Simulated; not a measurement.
# K2OsCl6, r2SCAN: a self-consistent calculation at fixed positions

Program: an electronic-structure code (development build), plane waves with its own PAW datasets. The cell is a known structure type with other elements put in, at an estimated volume. It was generated, and needn't be a real material.

## Input

Lengths are in Å, energies in eV and positions fractional. Keys for the starting density, mixing and convergence are left out.

```yaml
crystal:
  lattice:
    - [0.0, 4.924769, 4.924769]
    - [4.924769, 0.0, 4.924769]
    - [4.924769, 4.924769, 0.0]
  atoms:
    - { symbol: K, position: [0.25, 0.25, 0.25] }
    - { symbol: K, position: [0.75, 0.75, 0.75] }
    - { symbol: Os, position: [0.0, 0.0, 0.0] }
    - { symbol: Cl, position: [0.756, 0.244, 0.244] }
    - { symbol: Cl, position: [0.244, 0.756, 0.244] }
    - { symbol: Cl, position: [0.244, 0.756, 0.756] }
    - { symbol: Cl, position: [0.756, 0.244, 0.756] }
    - { symbol: Cl, position: [0.244, 0.244, 0.756] }
    - { symbol: Cl, position: [0.756, 0.756, 0.244] }
kpoints:
  mp_grid: { grid: [3, 3, 3], shift: [0.0, 0.0, 0.0] }
magnetization:
  spin_polarized: false
scf:
  occupations: { method: fermi_dirac }
  lower_state_search: "off"
hamiltonian:
  pseudopotentials: { kind: paw }
  xc: r2scan
basis:
  ecutwfc: 500
```

## Result

- Free energy: -20995.9044 eV per cell, -2332.8783 eV per atom (its zero depends on the PAW datasets)
- Energy extrapolated to zero smearing: -20995.7610 eV per cell
- Valence electrons: 76
- k-points at the start of the run: 4
- Spin: not polarised

Electrons near each atom are the smooth valence density's integral over a sphere (radii in Å: K 1.40, Os 1.40, Cl 1.28). The spheres may overlap, only waves up to 11 Å⁻¹ are summed, and the values aren't ionic charges.

| Atom | Electrons |
|---|---|
| K 1 | 7.78 |
| K 2 | 7.78 |
| Os 3 | 14.62 |
| Cl 4 | 6.22 |
| Cl 5 | 6.22 |
| Cl 6 | 6.22 |
| Cl 7 | 6.22 |
| Cl 8 | 6.22 |
| Cl 9 | 6.22 |

Long-wave Fourier components of the smooth valence density, as its integral over the cell times exp(-iG·r), in electrons:

| h k l | d, Å | Re | Im |
|---|---|---|---|
| 0 0 1 | 5.687 | 14.6 | 0.00 |
| 0 1 0 | 5.687 | 14.6 | 0.00 |
| 1 0 0 | 5.687 | 14.6 | 0.00 |
| 1 1 1 | 5.687 | 14.6 | 0.00 |
| 0 1 1 | 4.925 | 9.69 | 0.00 |
| 1 0 1 | 4.925 | 9.69 | 0.00 |
| 1 1 0 | 4.925 | 9.69 | 0.00 |
| 1 2 1 | 3.482 | 13.1 | 0.00 |
| 2 1 1 | 3.482 | 13.1 | 0.00 |
| 0 1 -1 | 3.482 | 13.1 | 0.00 |
| 1 0 -1 | 3.482 | 13.1 | 0.00 |
| 1 1 2 | 3.482 | 13.1 | 0.00 |
| 1 -1 0 | 3.482 | 13.1 | 0.00 |
| 0 1 2 | 2.970 | 8.61 | 0.00 |

This state isn't known to be the ground state.
